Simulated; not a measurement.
# O8Ta2Y2, a composed functional: a self-consistent calculation at fixed positions

Program: an electronic-structure code (development build), plane waves with its own PAW datasets. The cell is disordered. It was generated, and needn't be a real material.

## Input

Lengths are in Å, energies in eV and positions fractional. Keys for the starting density, mixing and convergence are left out.

```yaml
crystal:
  lattice:
    - [5.756184, -0.349255, 0.60057]
    - [-0.649436, 5.254476, 0.463792]
    - [0.62444, -0.090515, 5.286877]
  atoms:
    - { symbol: O, position: [0.628929, 0.862747, 0.211732] }
    - { symbol: O, position: [0.572678, 0.186719, 0.585236] }
    - { symbol: O, position: [0.659656, 0.56313, 0.157666] }
    - { symbol: O, position: [0.295905, 0.268416, 0.62679] }
    - { symbol: Ta, position: [0.986794, 0.811886, 0.808179] }
    - { symbol: Ta, position: [0.466794, 0.633127, 0.822667] }
    - { symbol: "Y", position: [0.016034, 0.519615, 0.322367] }
    - { symbol: "Y", position: [0.323358, 0.093534, 0.119572] }
    - { symbol: O, position: [0.378178, 0.926135, 0.535447] }
    - { symbol: O, position: [0.749293, 0.317615, 0.999548] }
    - { symbol: O, position: [0.780635, 0.08316, 0.356586] }
    - { symbol: O, position: [0.42864, 0.612994, 0.395228] }
kpoints:
  mp_grid: { grid: [3, 4, 4], shift: [0.0, 0.0, 0.0] }
magnetization:
  spin_polarized: false
scf:
  occupations: { method: fermi_dirac, width: 0.099 }
  lower_state_search: "off"
hamiltonian:
  pseudopotentials: { kind: paw }
  xc: { exchange: r2scan, correlation: pbesol }
basis:
  ecutwfc: 500
```

## Result

- Free energy: -32178.8078 eV per cell, -2681.5673 eV per atom (its zero depends on the PAW datasets)
- Energy extrapolated to zero smearing: -32178.7106 eV per cell
- Valence electrons: 96
- k-points at the start of the run: 26
- Spin: not polarised

Electrons near each atom are the smooth valence density's integral over a sphere (radii in Å: O 0.95, Ta 1.40, Y 1.40). The spheres may overlap, only waves up to 11 Å⁻¹ are summed, and the values aren't ionic charges.

| Atom | Electrons |
|---|---|
| O 1 | 5.58 |
| O 2 | 5.49 |
| O 3 | 5.65 |
| O 4 | 5.54 |
| Ta 5 | 10.91 |
| Ta 6 | 10.92 |
| Y 7 | 8.86 |
| Y 8 | 8.87 |
| O 9 | 5.60 |
| O 10 | 5.52 |
| O 11 | 5.53 |
| O 12 | 5.58 |

Long-wave Fourier components of the smooth valence density, as the integral over the cell of the density times exp(-iG·r), in electrons:

| h k l | d, Å | Re | Im |
|---|---|---|---|
| 1 0 0 | 5.554 | -16.1 | 0.72 |
| 0 1 0 | 5.211 | -1.13 | 7.29 |
| 0 0 1 | 5.169 | -1.11 | -3.94 |
| 1 0 1 | 4.321 | 12.0 | 6.66 |
| 1 -1 0 | 4.219 | -1.27 | -3.68 |
| 0 1 1 | 3.862 | -7.37 | 5.11 |
| 0 1 -1 | 3.503 | -0.30 | 2.56 |
| 1 1 0 | 3.486 | -0.24 | -0.92 |
| 1 -1 1 | 3.439 | 14.5 | 0.71 |
| 1 0 -1 | 3.407 | -4.98 | 6.47 |
| 1 1 1 | 3.223 | -3.18 | 2.23 |
| 1 -1 -1 | 3.121 | -0.22 | -14.6 |
| 2 0 0 | 2.777 | 4.24 | 6.37 |
| 2 0 1 | 2.726 | -10.2 | 4.51 |

This state isn't known to be the ground state.
